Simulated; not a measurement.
# AlAsSe4, PBE: a self-consistent calculation at fixed positions

Program: an electronic-structure code (development build), plane waves with its own PAW datasets. The cell is a known structure type with other elements put in, at an estimated volume. It was generated, and needn't be a real material.

## Input

Lengths are in Å, energies in eV and positions fractional. Keys for the starting density, mixing and convergence are left out.

```yaml
crystal:
  lattice:
    - [-3.197475, 3.197475, 4.332905]
    - [3.197475, -3.197475, 4.332905]
    - [3.197475, 3.197475, -4.332905]
  atoms:
    - { symbol: Al, position: [0.0, 0.0, 0.0] }
    - { symbol: As, position: [0.25, 0.75, 0.5] }
    - { symbol: Se, position: [0.389, 0.35, 0.503] }
    - { symbol: Se, position: [0.65, 0.153, 0.039] }
    - { symbol: Se, position: [0.847, 0.886, 0.497] }
    - { symbol: Se, position: [0.114, 0.611, 0.961] }
kpoints:
  mp_grid: { grid: [4, 4, 4], shift: [0.0, 0.0, 0.0] }
magnetization:
  spin_polarized: false
scf:
  occupations: { method: cold, width: 0.047 }
  lower_state_search: "off"
hamiltonian:
  pseudopotentials: { kind: paw }
  xc: pbe
basis:
  ecutwfc: 420
```

## Result

- Free energy: -27270.3165 eV per cell, -4545.0527 eV per atom (its zero depends on the PAW datasets)
- Energy extrapolated to zero smearing: -27270.3166 eV per cell
- Valence electrons: 82
- k-points at the start of the run: 14
- Spin: not polarised

Electrons near each atom are the smooth valence density's integral over a sphere (radii in Å: Al 1.40, As 1.40, Se 1.40). The spheres may overlap, only waves up to 11 Å⁻¹ are summed, and the values aren't ionic charges.

| Atom | Electrons |
|---|---|
| Al 1 | 2.04 |
| As 2 | 13.62 |
| Se 3 | 14.78 |
| Se 4 | 14.78 |
| Se 5 | 14.78 |
| Se 6 | 14.78 |

Long-wave Fourier components of the smooth valence density, as its integral over the cell times exp(-iG·r), in electrons:

| h k l | d, Å | Re | Im |
|---|---|---|---|
| 0 1 0 | 5.146 | 1.19 | 8.08 |
| 0 1 -1 | 5.146 | 1.19 | -8.08 |
| 1 0 0 | 5.146 | 1.19 | -8.08 |
| 1 0 -1 | 5.146 | 1.19 | 8.08 |
| 0 0 1 | 4.522 | -11.5 | 0.00 |
| 1 -1 0 | 4.522 | -11.5 | 0.00 |
| 1 1 -1 | 4.333 | -6.10 | 0.00 |
| 1 -1 1 | 3.197 | -33.0 | 0.00 |
| 1 -1 -1 | 3.197 | -33.0 | 0.00 |
| 1 1 0 | 3.128 | 10.7 | 43.6 |
| 0 2 -1 | 3.128 | 10.7 | -43.6 |
| 1 1 -2 | 3.128 | 10.7 | 43.6 |
| 2 0 -1 | 3.128 | 10.7 | -43.6 |
| 0 1 1 | 2.716 | -6.55 | -12.9 |

This state isn't known to be the ground state.
